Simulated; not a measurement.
# Sn6Hf10, r2SCAN: a self-consistent calculation at fixed positions

Program: an electronic-structure code (development build), plane waves with its own PAW datasets. The cell is strained, with displaced atoms. It was generated, and needn't be a real material.

## Input

Lengths are in Å, energies in eV and positions fractional. Keys for the starting density, mixing and convergence are left out.

```yaml
crystal:
  lattice:
    - [8.331422, 0.044067, -0.170318]
    - [-4.127548, 7.141722, 0.088853]
    - [-0.116657, 0.002922, 5.561697]
  atoms:
    - { symbol: Sn, position: [0.617503, 0.011873, 0.255929] }
    - { symbol: Sn, position: [0.611778, 0.612638, 0.747503] }
    - { symbol: Sn, position: [0.005746, 0.613932, 0.261018] }
    - { symbol: Sn, position: [0.3881, 0.996298, 0.747544] }
    - { symbol: Sn, position: [0.381639, 0.389143, 0.250888] }
    - { symbol: Sn, position: [0.997319, 0.3802, 0.752088] }
    - { symbol: Hf, position: [0.333071, 0.667169, 0.003696] }
    - { symbol: Hf, position: [0.662714, 0.329916, 0.509154] }
    - { symbol: Hf, position: [0.673124, 0.333566, 0.005885] }
    - { symbol: Hf, position: [0.334388, 0.668081, 0.494254] }
    - { symbol: Hf, position: [0.234846, 0.997174, 0.241092] }
    - { symbol: Hf, position: [0.24319, 0.235929, 0.760221] }
    - { symbol: Hf, position: [0.004629, 0.240157, 0.24495] }
    - { symbol: Hf, position: [0.760394, 0.002663, 0.74989] }
    - { symbol: Hf, position: [0.759158, 0.757104, 0.246586] }
    - { symbol: Hf, position: [0.997196, 0.750406, 0.75259] }
kpoints:
  mp_grid: { grid: [3, 3, 3], shift: [0.5, 0.5, 0.0] }
magnetization:
  spin_polarized: false
scf:
  occupations: { method: methfessel_paxton, width: 0.102 }
  lower_state_search: "off"
hamiltonian:
  pseudopotentials: { kind: paw }
  xc: r2scan
basis:
  ecutwfc: 500
```

## Result

- Free energy: -193568.1111 eV per cell, -12098.0069 eV per atom (its zero depends on the PAW datasets)
- Energy extrapolated to zero smearing: -193568.1103 eV per cell
- Valence electrons: 344
- k-points at the start of the run: 14
- Spin: not polarised

Electrons near each atom are the smooth valence density's integral over a sphere (radii in Å: Sn 1.40, Hf 1.40). The spheres may overlap, only waves up to 11 Å⁻¹ are summed, and the values aren't ionic charges.

| Atom | Electrons |
|---|---|
| Sn 1 | 12.67 |
| Sn 2 | 12.66 |
| Sn 3 | 12.69 |
| Sn 4 | 12.67 |
| Sn 5 | 12.68 |
| Sn 6 | 12.68 |
| Hf 7 | 24.21 |
| Hf 8 | 24.21 |
| Hf 9 | 24.21 |
| Hf 10 | 24.22 |
| Hf 11 | 23.91 |
| Hf 12 | 23.90 |
| Hf 13 | 23.93 |
| Hf 14 | 23.92 |
| Hf 15 | 23.88 |
| Hf 16 | 23.90 |

Long-wave Fourier components of the smooth valence density, as its integral over the cell times exp(-iG·r), in electrons:

| h k l | d, Å | Re | Im |
|---|---|---|---|
| 1 0 0 | 7.232 | -6.20 | -0.31 |
| 1 -1 0 | 7.165 | -8.93 | -0.05 |
| 0 1 0 | 7.163 | -7.41 | -0.83 |
| 0 0 1 | 5.558 | 2.82 | -0.85 |
| 1 0 -1 | 4.484 | 5.57 | -0.63 |
| 1 -1 -1 | 4.471 | -0.24 | 1.14 |
| 0 1 1 | 4.394 | 2.45 | -1.18 |
| 0 1 -1 | 4.388 | -0.69 | -2.15 |
| 1 0 1 | 4.334 | -0.41 | -2.79 |
| 1 -1 1 | 4.316 | 3.85 | -1.34 |
| 2 -1 0 | 4.163 | 19.2 | -2.57 |
| 1 1 0 | 4.162 | 19.6 | -0.24 |
| 1 -2 0 | 4.124 | 17.1 | 0.57 |
| 2 0 0 | 3.616 | -53.8 | -0.90 |

This state isn't known to be the ground state.
